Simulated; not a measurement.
# Bi8O12, r2SCAN: a self-consistent calculation at fixed positions

Program: an electronic-structure code (development build), plane waves with its own PAW datasets. The cell is a slab in vacuum. It was generated, and needn't be a real material.

## Input

Lengths are in Å, energies in eV and positions fractional. Keys for the starting density, mixing and convergence are left out.

```yaml
crystal:
  lattice:
    - [5.425932, 0.0, 0.0]
    - [0.108089, 7.595118, 0.0]
    - [0.0, 0.0, 21.51456522]
  atoms:
    - { symbol: Bi, position: [0.497254, 0.607915, 0.35705021] }
    - { symbol: Bi, position: [0.509689, 0.103537, 0.54276778] }
    - { symbol: Bi, position: [0.017835, 0.335415, 0.45842272] }
    - { symbol: Bi, position: [0.98452, 0.832395, 0.62720227] }
    - { symbol: Bi, position: [0.985275, 0.862959, 0.45510955] }
    - { symbol: Bi, position: [0.97145, 0.323582, 0.63900613] }
    - { symbol: Bi, position: [0.49012, 0.110381, 0.37080423] }
    - { symbol: Bi, position: [0.513041, 0.590123, 0.54710436] }
    - { symbol: O, position: [0.735558, 0.122672, 0.44092377] }
    - { symbol: O, position: [0.770072, 0.609383, 0.64294979] }
    - { symbol: O, position: [0.718587, 0.406641, 0.36403064] }
    - { symbol: O, position: [0.747041, 0.852187, 0.53770227] }
    - { symbol: O, position: [0.254702, 0.856474, 0.36705477] }
    - { symbol: O, position: [0.233427, 0.354405, 0.53837972] }
    - { symbol: O, position: [0.255693, 0.09221, 0.45297603] }
    - { symbol: O, position: [0.20052, 0.577227, 0.62004841] }
    - { symbol: O, position: [0.260598, 0.613068, 0.45298868] }
    - { symbol: O, position: [0.237032, 0.089078, 0.62708756] }
    - { symbol: O, position: [0.720282, 0.602895, 0.45643554] }
    - { symbol: O, position: [0.73936, 0.109208, 0.62647153] }
kpoints:
  mp_grid: { grid: [4, 3, 1], shift: [0.0, 0.0, 0.0] }
magnetization:
  spin_polarized: false
scf:
  occupations: { method: fermi_dirac }
hamiltonian:
  pseudopotentials: { kind: paw }
  xc: r2scan
basis:
  ecutwfc: 500
efield:
  axis: 3
  dipole_correction: true
```

## Result

- Free energy: -106092.2927 eV per cell, -5304.6146 eV per atom (its zero depends on the PAW datasets)
- Energy extrapolated to zero smearing: -106092.1780 eV per cell
- Valence electrons: 192
- k-points at the start of the run: 7
- Spin: not polarised

Electrons near each atom are the smooth valence density's integral over a sphere (radii in Å: Bi 1.40, O 0.95). The spheres may overlap, only waves up to 11 Å⁻¹ are summed, and the values aren't ionic charges.

| Atom | Electrons |
|---|---|
| Bi 1 | 12.84 |
| Bi 2 | 12.71 |
| Bi 3 | 12.75 |
| Bi 4 | 12.70 |
| Bi 5 | 12.68 |
| Bi 6 | 12.65 |
| Bi 7 | 12.81 |
| Bi 8 | 12.62 |
| O 9 | 5.77 |
| O 10 | 5.62 |
| O 11 | 5.68 |
| O 12 | 5.71 |
| O 13 | 5.60 |
| O 14 | 5.70 |
| O 15 | 5.75 |
| O 16 | 5.59 |
| O 17 | 5.58 |
| O 18 | 5.58 |
| O 19 | 5.61 |
| O 20 | 5.69 |

Long-wave Fourier components of the smooth valence density, as its integral over the cell times exp(-iG·r), in electrons:

| h k l | d, Å | Re | Im |
|---|---|---|---|
| 0 0 1 | 21.515 | -155 | 3.92 |
| 0 0 2 | 10.757 | 68.1 | -4.16 |
| 0 1 0 | 7.595 | 0.04 | -1.56 |
| 0 0 3 | 7.171 | 12.0 | -0.88 |
| 0 1 1 | 7.162 | 0.32 | 1.73 |
| 0 1 -1 | 7.162 | -3.28 | 1.70 |
| 0 1 2 | 6.205 | 2.77 | -0.96 |
| 0 1 -2 | 6.205 | 4.70 | -2.79 |
| 1 0 0 | 5.425 | -0.83 | 3.73 |
| 0 0 4 | 5.379 | -43.1 | 9.46 |
| 1 0 1 | 5.261 | -3.51 | 23.0 |
| 1 0 -1 | 5.261 | 4.50 | -27.2 |
| 0 1 3 | 5.214 | -5.26 | -1.08 |
| 0 1 -3 | 5.214 | -0.95 | 4.20 |

This state isn't known to be the ground state.
